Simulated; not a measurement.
# Th3N4, a composed functional: a self-consistent calculation at fixed positions

Program: an electronic-structure code (development build), plane waves with its own PAW datasets. The cell is strained, with displaced atoms. It was generated, and needn't be a real material.

## Input

Lengths are in Å, energies in eV and positions fractional. Keys for the starting density, mixing and convergence are left out.

```yaml
crystal:
  lattice:
    - [0.83716, -1.778936, -3.351536]
    - [0.032733, 2.023095, -3.386723]
    - [9.008945, 1.857074, 3.305571]
  atoms:
    - { symbol: Th, position: [0.23962, 0.201884, 0.667588] }
    - { symbol: Th, position: [0.782577, 0.806717, 0.333496] }
    - { symbol: "N", position: [0.127933, 0.159284, 0.412598] }
    - { symbol: "N", position: [0.86084, 0.866441, 0.589354] }
    - { symbol: Th, position: [0.008113, 0.982209, 0.997495] }
    - { symbol: "N", position: [0.389929, 0.393359, 0.171775] }
    - { symbol: "N", position: [0.601589, 0.63143, 0.827653] }
kpoints:
  mp_grid: { grid: [5, 5, 2], shift: [0.0, 0.0, 0.0] }
magnetization:
  spin_polarized: false
scf:
  occupations: { method: fermi_dirac, width: 0.013 }
  lower_state_search: "off"
hamiltonian:
  pseudopotentials: { kind: paw }
  xc: { exchange: r2scan, correlation: pbe }
basis:
  ecutwfc: 500
```

## Result

- Free energy: -41277.6532 eV per cell, -5896.8076 eV per atom (its zero depends on the PAW datasets)
- Energy extrapolated to zero smearing: -41277.6520 eV per cell
- Valence electrons: 56
- k-points at the start of the run: 26
- Spin: not polarised

Electrons near each atom are the smooth valence density's integral over a sphere (radii in Å: Th 1.40, N 1.02). The spheres may overlap, only waves up to 11 Å⁻¹ are summed, and the values aren't ionic charges.

| Atom | Electrons |
|---|---|
| Th 1 | 8.65 |
| Th 2 | 8.63 |
| N 3 | 4.97 |
| N 4 | 4.98 |
| Th 5 | 8.36 |
| N 6 | 4.70 |
| N 7 | 4.72 |

Long-wave Fourier components of the smooth valence density, as its integral over the cell times exp(-iG·r), in electrons:

| h k l | d, Å | Re | Im |
|---|---|---|---|
| 0 0 1 | 9.555 | -3.85 | 0.26 |
| 0 0 2 | 4.778 | -1.15 | 0.20 |
| 0 1 0 | 3.378 | 6.89 | 0.50 |
| 1 1 -1 | 3.366 | 4.37 | 0.29 |
| 1 0 0 | 3.331 | 5.02 | -0.30 |
| 1 1 0 | 3.323 | -4.03 | 1.09 |
| 0 1 -1 | 3.302 | -3.40 | 0.56 |
| 1 0 -1 | 3.250 | -3.99 | 0.24 |
| 0 0 3 | 3.185 | 6.38 | 0.06 |
| 0 1 1 | 3.080 | -4.36 | 1.48 |
| 1 0 1 | 3.050 | -3.33 | -1.01 |
| 1 1 -2 | 3.045 | -2.97 | 0.11 |
| 1 1 1 | 2.952 | 13.9 | -0.55 |
| 0 1 -2 | 2.915 | 11.9 | -0.15 |

This state isn't known to be the ground state.
